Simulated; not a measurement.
# Ni2Er2Pd6, r2SCAN +U: a self-consistent calculation at fixed positions

Program: an electronic-structure code (development build), plane waves with its own PAW datasets. The cell is a known structure type with other elements put in, at an estimated volume. It was generated, and needn't be a real material.

## Input

Lengths are in Å, energies in eV and positions fractional. Keys for the starting density, mixing and convergence are left out.

```yaml
crystal:
  lattice:
    - [4.09473798, 0.0, 4.09473798]
    - [0.0, 4.09473798, 0.0]
    - [4.09473798, 0.0, -4.09473798]
  atoms:
    - { symbol: Ni, position: [0.0, 0.5, 0.5], spin: 2.0 }
    - { symbol: Ni, position: [0.5, 0.5, 0.0], spin: -2.0 }
    - { symbol: Er, position: [0.0, 0.0, 0.0], spin: 3.0 }
    - { symbol: Er, position: [0.5, 0.0, 0.5], spin: -3.0 }
    - { symbol: Pd, position: [0.25, 0.5, 0.25], spin: 1.0 }
    - { symbol: Pd, position: [0.75, 0.5, 0.75], spin: -1.0 }
    - { symbol: Pd, position: [0.25, 0.5, 0.75], spin: 1.0 }
    - { symbol: Pd, position: [0.75, 0.5, 0.25], spin: -1.0 }
    - { symbol: Pd, position: [0.0, 0.0, 0.5], spin: 1.0 }
    - { symbol: Pd, position: [0.5, 0.0, 0.0], spin: -1.0 }
kpoints:
  mp_grid: { grid: [3, 5, 3], shift: [0.0, 0.0, 0.0] }
magnetization:
  spin_polarized: true
scf:
  occupations: { method: tetrahedron }
hamiltonian:
  pseudopotentials: { kind: paw }
  xc: r2scan
  hubbard:
    projectors: all-electron-ortho-atomic
    sites:
      - { species: Er, l: f, u_eff: 7.16 }
      - { species: Ni, l: d, u_eff: 6.92 }
      - { species: Pd, l: d, u_eff: 2.67 }
basis:
  ecutwfc: 500
```

## Result

- Free energy: -77786.4908 eV per cell, -7778.6491 eV per atom (its zero depends on the PAW datasets)
- Valence electrons: 188
- k-points at the start of the run: 23 (the crystal's symmetry wasn't imposed)
- Spin: collinear
- Total spin moment of the cell: about 0.0 μB

Electrons near each atom are the smooth valence density's integral over a sphere (radii in Å: Ni 1.38, Er 1.40, Pd 1.40). The spheres may overlap, only waves up to 11 Å⁻¹ are summed, and the values aren't ionic charges. The spin moments are the program's own, from other spheres that don't overlap.

| Atom | Electrons | Spin moment, μB |
|---|---|---|
| Ni 1 | 20.84 | 0.89 |
| Ni 2 | 20.84 | -0.88 |
| Er 3 | 19.89 | 3.04 |
| Er 4 | 19.89 | -3.04 |
| Pd 5 | 18.18 | 0.00 |
| Pd 6 | 18.18 | 0.00 |
| Pd 7 | 18.18 | 0.00 |
| Pd 8 | 18.18 | 0.00 |
| Pd 9 | 18.19 | 0.03 |
| Pd 10 | 18.19 | -0.03 |

Long-wave Fourier components of the smooth valence density, as its integral over the cell times exp(-iG·r), in electrons:

| h k l | d, Å | Re | Im |
|---|---|---|---|
| 0 1 0 | 4.095 | -25.1 | 0.00 |
| 1 0 1 | 4.095 | -25.1 | 0.00 |
| 1 0 -1 | 4.095 | -25.1 | 0.00 |
| 0 1 1 | 3.343 | 0.05 | 0.00 |
| 0 1 -1 | 3.343 | -0.05 | 0.00 |
| 0 0 2 | 2.895 | 32.1 | 0.00 |
| 1 1 1 | 2.895 | 32.0 | 0.00 |
| 1 1 -1 | 2.895 | 32.0 | 0.00 |
| 1 -1 1 | 2.895 | 32.0 | 0.00 |
| 1 -1 -1 | 2.895 | 32.0 | 0.00 |
| 2 0 0 | 2.895 | 32.0 | 0.00 |
| 0 1 2 | 2.364 | 55.6 | 0.00 |
| 0 1 -2 | 2.364 | 55.6 | 0.00 |
| 2 1 0 | 2.364 | 55.7 | 0.00 |

This state isn't known to be the ground state. An open f shell has many self-consistent states, and a run often ends in a higher one.
